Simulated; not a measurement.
# Cd2Hg2O4, LDA with spin-orbit coupling: a self-consistent calculation at fixed positions

Program: an electronic-structure code (development build), plane waves with its own PAW datasets. The cell is strained, with displaced atoms. It was generated, and needn't be a real material.

## Input

Lengths are in Å, energies in eV and positions fractional. Keys for the starting density, mixing and convergence are left out.

```yaml
crystal:
  lattice:
    - [2.889561, 5.048757, 0.016332]
    - [2.914263, -1.697071, 0.011431]
    - [0.101602, -0.004632, -5.919532]
  atoms:
    - { symbol: Cd, position: [0.026879, 0.01955, 0.977162] }
    - { symbol: Cd, position: [0.489731, 0.521938, 0.026229] }
    - { symbol: Hg, position: [0.216301, 0.780045, 0.493721] }
    - { symbol: Hg, position: [0.714447, 0.217766, 0.535154] }
    - { symbol: O, position: [0.203016, 0.412483, 0.2133] }
    - { symbol: O, position: [0.657196, 0.035875, 0.219558] }
    - { symbol: O, position: [0.39907, 0.036391, 0.831408] }
    - { symbol: O, position: [0.818272, 0.570724, 0.845399] }
kpoints:
  mp_grid: { grid: [3, 5, 3], shift: [0.0, 0.0, 0.5] }
magnetization:
  noncollinear: true
  spin_orbit: true
scf:
  occupations: { method: fermi_dirac }
hamiltonian:
  pseudopotentials: { kind: paw_fr }
  xc: lda
basis:
  ecutwfc: 420
```

## Result

- Free energy: -45578.4321 eV per cell, -5697.3040 eV per atom (its zero depends on the PAW datasets)
- Energy extrapolated to zero smearing: -45578.4123 eV per cell
- Valence electrons: 104
- k-points at the start of the run: 23
- Spin: spinor wavefunctions, with every site's spin moment under 0.01 μB

Electrons near each atom are the smooth valence density's integral over a sphere (radii in Å: Cd 1.40, Hg 1.40, O 0.95). The spheres may overlap, only waves up to 11 Å⁻¹ are summed, and the values aren't ionic charges.

| Atom | Electrons |
|---|---|
| Cd 1 | 18.80 |
| Cd 2 | 19.19 |
| Hg 3 | 18.50 |
| Hg 4 | 18.60 |
| O 5 | 5.59 |
| O 6 | 5.55 |
| O 7 | 5.54 |
| O 8 | 5.54 |

Long-wave Fourier components of the smooth valence density, as its integral over the cell times exp(-iG·r), in electrons:

| h k l | d, Å | Re | Im |
|---|---|---|---|
| 0 0 1 | 5.920 | 8.96 | 1.29 |
| 1 0 0 | 5.817 | -4.06 | -3.01 |
| 1 0 1 | 4.160 | -6.50 | 1.04 |
| 1 0 -1 | 4.138 | 4.30 | -5.86 |
| 0 1 0 | 3.372 | 6.19 | -2.31 |
| 0 0 2 | 2.960 | 36.8 | -0.62 |
| 0 1 1 | 2.945 | -5.15 | 4.14 |
| 1 -1 0 | 2.927 | -2.03 | -3.40 |
| 0 1 -1 | 2.915 | -4.51 | -4.63 |
| 2 0 0 | 2.909 | -3.33 | -11.8 |
| 1 1 0 | 2.908 | 36.7 | 2.93 |
| 1 0 2 | 2.643 | 6.23 | 4.19 |
| 1 0 -2 | 2.633 | -1.73 | -11.2 |
| 1 -1 -1 | 2.632 | 30.4 | 6.66 |

This state isn't known to be the ground state.
